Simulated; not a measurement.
# Pd4Sn2Tm2, PBE: a self-consistent calculation at fixed positions

Program: an electronic-structure code (development build), plane waves with its own PAW datasets. The cell is strained, with displaced atoms. It was generated, and needn't be a real material.

## Input

Lengths are in Å, energies in eV and positions fractional. Keys for the starting density, mixing and convergence are left out.

```yaml
crystal:
  lattice:
    - [-7.002411, 3.41437, 3.261902]
    - [3.671313, 0.113048, 3.48907]
    - [3.559891, 3.307271, 0.22447]
  atoms:
    - { symbol: Pd, position: [0.133535, 0.414249, 0.31175] }
    - { symbol: Pd, position: [0.646382, 0.948107, 0.830743] }
    - { symbol: Pd, position: [0.378262, 0.162531, 0.101506] }
    - { symbol: Pd, position: [0.876181, 0.624666, 0.59749] }
    - { symbol: Sn, position: [0.962483, 0.957354, 0.009072] }
    - { symbol: Sn, position: [0.466425, 0.548456, 0.50516] }
    - { symbol: Tm, position: [0.29389, 0.780025, 0.744079] }
    - { symbol: Tm, position: [0.755044, 0.269064, 0.27336] }
kpoints:
  mp_grid: { grid: [3, 5, 5], shift: [0.0, 0.0, 0.0] }
magnetization:
  spin_polarized: false
scf:
  occupations: { method: fermi_dirac }
  lower_state_search: "off"
hamiltonian:
  pseudopotentials: { kind: paw }
  xc: pbe
basis:
  ecutwfc: 420
```

## Result

- Free energy: -65766.6804 eV per cell, -8220.8350 eV per atom (its zero depends on the PAW datasets)
- Energy extrapolated to zero smearing: -65766.2474 eV per cell
- Valence electrons: 146
- k-points at the start of the run: 38
- Spin: not polarised

Electrons near each atom are the smooth valence density's integral over a sphere (radii in Å: Pd 1.40, Sn 1.40, Tm 1.40). The spheres may overlap, only waves up to 11 Å⁻¹ are summed, and the values aren't ionic charges.

| Atom | Electrons |
|---|---|
| Pd 1 | 17.26 |
| Pd 2 | 17.45 |
| Pd 3 | 17.40 |
| Pd 4 | 17.31 |
| Sn 5 | 12.37 |
| Sn 6 | 12.36 |
| Tm 7 | 21.02 |
| Tm 8 | 21.05 |

Long-wave Fourier components of the smooth valence density, as its integral over the cell times exp(-iG·r), in electrons:

| h k l | d, Å | Re | Im |
|---|---|---|---|
| 1 0 0 | 7.878 | -4.33 | 2.13 |
| 1 -1 -1 | 4.339 | 8.56 | 0.32 |
| 0 1 1 | 4.109 | -14.6 | 6.27 |
| 0 1 0 | 4.064 | -0.07 | 0.73 |
| 2 0 0 | 3.939 | -19.8 | 19.7 |
| 1 -1 0 | 3.922 | -21.5 | 3.88 |
| 0 0 1 | 3.919 | -2.06 | -1.07 |
| 1 0 -1 | 3.762 | -9.10 | 6.38 |
| 2 -1 -1 | 3.553 | -3.36 | 12.0 |
| 1 1 0 | 3.365 | 0.70 | 7.63 |
| 1 0 1 | 3.300 | 0.83 | -13.5 |
| 1 1 1 | 3.202 | 0.39 | 10.4 |
| 2 -1 0 | 3.136 | 7.49 | -7.26 |
| 2 0 -1 | 3.037 | 9.73 | -1.60 |

This state isn't known to be the ground state.
